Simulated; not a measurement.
# K2Al2F8, r2SCAN: a self-consistent calculation at fixed positions

Program: an electronic-structure code (development build), plane waves with its own PAW datasets. The cell is strained, with displaced atoms. It was generated, and needn't be a real material.

## Input

Lengths are in Å, energies in eV and positions fractional. Keys for the starting density, mixing and convergence are left out.

```yaml
crystal:
  lattice:
    - [4.896999, 0.033329, -0.072382]
    - [0.033329, 4.906214, 0.036768]
    - [-0.088372, 0.044891, 5.89392]
  atoms:
    - { symbol: K, position: [0.996884, 0.504179, 0.50193] }
    - { symbol: K, position: [0.498495, 0.000958, 0.496042] }
    - { symbol: Al, position: [0.995681, 0.004871, 0.991645] }
    - { symbol: Al, position: [0.500308, 0.491736, 0.994131] }
    - { symbol: F, position: [0.005297, 0.005313, 0.283988] }
    - { symbol: F, position: [0.512294, 0.497078, 0.70979] }
    - { symbol: F, position: [0.998377, 0.989945, 0.718042] }
    - { symbol: F, position: [0.502552, 0.506463, 0.285058] }
    - { symbol: F, position: [0.291636, 0.799432, 0.018481] }
    - { symbol: F, position: [0.20046, 0.281418, 0.010874] }
    - { symbol: F, position: [0.710343, 0.201838, 0.010339] }
    - { symbol: F, position: [0.78168, 0.707863, 0.001043] }
kpoints:
  mp_grid: { grid: [4, 4, 3], shift: [0.0, 0.0, 0.0] }
magnetization:
  spin_polarized: false
scf:
  occupations: { method: tetrahedron }
  lower_state_search: "off"
hamiltonian:
  pseudopotentials: { kind: paw }
  xc: r2scan
basis:
  ecutwfc: 500
```

## Result

- Free energy: -10663.2377 eV per cell, -888.6031 eV per atom (its zero depends on the PAW datasets)
- Valence electrons: 80
- k-points at the start of the run: 26
- Spin: not polarised

Electrons near each atom are the smooth valence density's integral over a sphere (radii in Å: K 1.40, Al 1.40, F 0.96). The spheres may overlap, only waves up to 11 Å⁻¹ are summed, and the values aren't ionic charges.

| Atom | Electrons |
|---|---|
| K 1 | 7.84 |
| K 2 | 7.84 |
| Al 3 | 6.70 |
| Al 4 | 5.79 |
| F 5 | 6.85 |
| F 6 | 6.84 |
| F 7 | 6.87 |
| F 8 | 6.84 |
| F 9 | 6.89 |
| F 10 | 6.90 |
| F 11 | 6.92 |
| F 12 | 6.89 |

Long-wave Fourier components of the smooth valence density, as the integral over the cell of the density times exp(-iG·r), in electrons:

| h k l | d, Å | Re | Im |
|---|---|---|---|
| 0 0 1 | 5.891 | 9.28 | -1.75 |
| 0 1 0 | 4.905 | 0.96 | 0.29 |
| 1 0 0 | 4.895 | 0.03 | 0.77 |
| 1 0 -1 | 3.822 | 1.65 | -0.38 |
| 0 1 1 | 3.799 | 0.94 | -0.74 |
| 0 1 -1 | 3.741 | 1.53 | 0.06 |
| 1 0 1 | 3.711 | -0.92 | 0.54 |
| 1 1 0 | 3.489 | 12.0 | -1.79 |
| 1 -1 0 | 3.441 | 12.4 | -0.83 |
| 1 1 -1 | 3.016 | 5.35 | -0.57 |
| 1 -1 -1 | 3.014 | 3.72 | 0.04 |
| 1 1 1 | 2.989 | 3.35 | -1.34 |
| 0 0 2 | 2.946 | 12.4 | -2.74 |
| 1 -1 1 | 2.931 | 5.65 | 1.34 |

This state isn't known to be the ground state.
